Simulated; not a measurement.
# O8Lu2V2, PBE: a self-consistent calculation at fixed positions

Program: an electronic-structure code (development build), plane waves with its own PAW datasets. The cell is strained, with displaced atoms. It was generated, and needn't be a real material.

## Input

Lengths are in Å, energies in eV and positions fractional. Keys for the starting density, mixing and convergence are left out.

```yaml
crystal:
  lattice:
    - [-3.50698623, 3.53213226, 3.11032606]
    - [3.50173528, -3.50804637, 3.07710291]
    - [3.49136491, 3.49242504, -3.08304947]
  atoms:
    - { symbol: O, position: [0.56412683, 0.36310539, 0.20398351] }
    - { symbol: O, position: [0.1079409, 0.43364973, 0.32832405] }
    - { symbol: O, position: [0.15952949, 0.36451549, 0.812897] }
    - { symbol: O, position: [0.10945274, 0.79135306, 0.6794989] }
    - { symbol: O, position: [0.20736254, 0.91564864, 0.31140107] }
    - { symbol: O, position: [0.63291598, 0.45665805, 0.81858145] }
    - { symbol: O, position: [0.58691834, 0.89408115, 0.68058992] }
    - { symbol: O, position: [0.64862568, 0.83850938, 0.22508844] }
    - { symbol: Lu, position: [0.00416846, 0.02002248, 0.01011018] }
    - { symbol: Lu, position: [0.756496, 0.24316297, 0.52354417] }
    - { symbol: V, position: [0.51847156, 0.5219807, 0.01902442] }
    - { symbol: V, position: [0.22560974, 0.7527359, 0.49514137] }
kpoints:
  mp_grid: { grid: [4, 4, 4], shift: [0.0, 0.5, 0.5] }
magnetization:
  spin_polarized: false
scf:
  occupations: { method: cold, width: 0.2667 }
  lower_state_search: "off"
hamiltonian:
  pseudopotentials: { kind: paw }
  xc: pbe
total_charge: 1
basis:
  ecutwfc: 420
```

## Result

- Free energy: -39847.7767 eV per cell, -3320.6481 eV per atom (its zero depends on the PAW datasets)
- Energy extrapolated to zero smearing: -39847.8062 eV per cell
- Valence electrons: 123
- k-points at the start of the run: 32
- Spin: not polarised

Electrons near each atom are the smooth valence density's integral over a sphere (radii in Å: O 0.95, Lu 1.40, V 1.40). The spheres may overlap, only waves up to 11 Å⁻¹ are summed, and the values aren't ionic charges.

| Atom | Electrons |
|---|---|
| O 1 | 5.73 |
| O 2 | 5.90 |
| O 3 | 5.72 |
| O 4 | 6.10 |
| O 5 | 5.80 |
| O 6 | 5.88 |
| O 7 | 5.68 |
| O 8 | 5.87 |
| Lu 9 | 22.73 |
| Lu 10 | 22.88 |
| V 11 | 16.42 |
| V 12 | 17.14 |

Long-wave Fourier components of the smooth valence density, as its integral over the cell times exp(-iG·r), in electrons:

| h k l | d, Å | Re | Im |
|---|---|---|---|
| 1 -1 0 | 4.967 | -0.39 | 2.31 |
| 0 0 1 | 4.945 | -2.44 | -0.45 |
| 1 0 0 | 4.661 | 9.11 | 7.75 |
| 1 0 -1 | 4.638 | 7.02 | -6.42 |
| 0 1 0 | 4.630 | 7.30 | -7.46 |
| 0 1 -1 | 4.625 | 1.39 | 4.96 |
| 1 -1 1 | 3.512 | 58.6 | -3.81 |
| 1 -1 -1 | 3.497 | 60.9 | 5.97 |
| 1 1 -1 | 3.094 | 2.28 | -6.62 |
| 2 -1 0 | 2.812 | -2.05 | -0.51 |
| 2 -1 -1 | 2.803 | 7.89 | 6.95 |
| 1 0 1 | 2.802 | 0.23 | -2.64 |
| 1 -2 1 | 2.794 | 7.54 | 3.25 |
| 1 -2 0 | 2.791 | 0.86 | -1.94 |

This state isn't known to be the ground state.
